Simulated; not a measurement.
# LuCl6, PBE: a self-consistent calculation at fixed positions

Program: an electronic-structure code (development build), plane waves with its own PAW datasets. The system is an isolated atom, molecule or cluster in a periodic box.

## Input

Lengths are in Å, energies in eV and positions fractional. Keys for the starting density, mixing and convergence are left out.

```yaml
crystal:
  lattice:
    - [14.298602, 0.0, 0.0]
    - [0.0, 14.298602, 0.0]
    - [0.0, 0.0, 14.298602]
  atoms:
    - { symbol: Lu, position: [0.5, 0.5, 0.5], spin: 0.1429 }
    - { symbol: Cl, position: [0.696641536, 0.5, 0.5], spin: 0.1429 }
    - { symbol: Cl, position: [0.5, 0.696641536, 0.5], spin: 0.1429 }
    - { symbol: Cl, position: [0.303358464, 0.5, 0.5], spin: 0.1429 }
    - { symbol: Cl, position: [0.5, 0.303358464, 0.5], spin: 0.1429 }
    - { symbol: Cl, position: [0.5, 0.5, 0.696641536], spin: 0.1429 }
    - { symbol: Cl, position: [0.5, 0.5, 0.303358464], spin: 0.1429 }
kpoints:
  mp_grid: { grid: [1, 1, 1], shift: [0.0, 0.0, 0.0] }
magnetization:
  spin_polarized: true
scf:
  occupations: { method: fermi_dirac }
hamiltonian:
  pseudopotentials: { kind: paw }
  xc: pbe
basis:
  ecutwfc: 420
```

## Result

- Free energy: -21213.9174 eV per cell, -3030.5596 eV per atom (its zero depends on the PAW datasets)
- Energy extrapolated to zero smearing: -21213.6703 eV per cell
- Valence electrons: 67
- k-points at the start of the run: 1
- Spin: collinear
- Total spin moment of the cell: about 2.9 μB

Electrons near each atom are the smooth valence density's integral over a sphere (radii in Å: Lu 1.40, Cl 1.28). The spheres may overlap, only waves up to 11 Å⁻¹ are summed, and the values aren't ionic charges. The spin moments are the program's own, from other spheres that don't overlap.

| Atom | Electrons | Spin moment, μB |
|---|---|---|
| Lu 1 | 22.53 | -0.02 |
| Cl 2 | 5.99 | 0.42 |
| Cl 3 | 5.99 | 0.42 |
| Cl 4 | 5.99 | 0.42 |
| Cl 5 | 5.99 | 0.42 |
| Cl 6 | 5.99 | 0.42 |
| Cl 7 | 5.99 | 0.42 |

Long-wave Fourier components of the smooth valence density, as its integral over the cell times exp(-iG·r), in electrons:

| h k l | d, Å | Re | Im |
|---|---|---|---|
| 0 0 1 | 14.299 | -55.9 | 0.00 |
| 0 1 0 | 14.299 | -55.9 | 0.00 |
| 1 0 0 | 14.299 | -55.9 | 0.00 |
| 0 1 1 | 10.111 | 45.5 | 0.00 |
| 0 1 -1 | 10.111 | 45.5 | 0.00 |
| 1 0 1 | 10.111 | 45.5 | 0.00 |
| 1 0 -1 | 10.111 | 45.5 | 0.00 |
| 1 1 0 | 10.111 | 45.5 | 0.00 |
| 1 -1 0 | 10.111 | 45.5 | 0.00 |
| 1 1 1 | 8.255 | -35.7 | 0.00 |
| 1 1 -1 | 8.255 | -35.7 | 0.00 |
| 1 -1 1 | 8.255 | -35.7 | 0.00 |
| 1 -1 -1 | 8.255 | -35.7 | 0.00 |
| 0 0 2 | 7.149 | 37.7 | 0.00 |

This state isn't known to be the ground state.
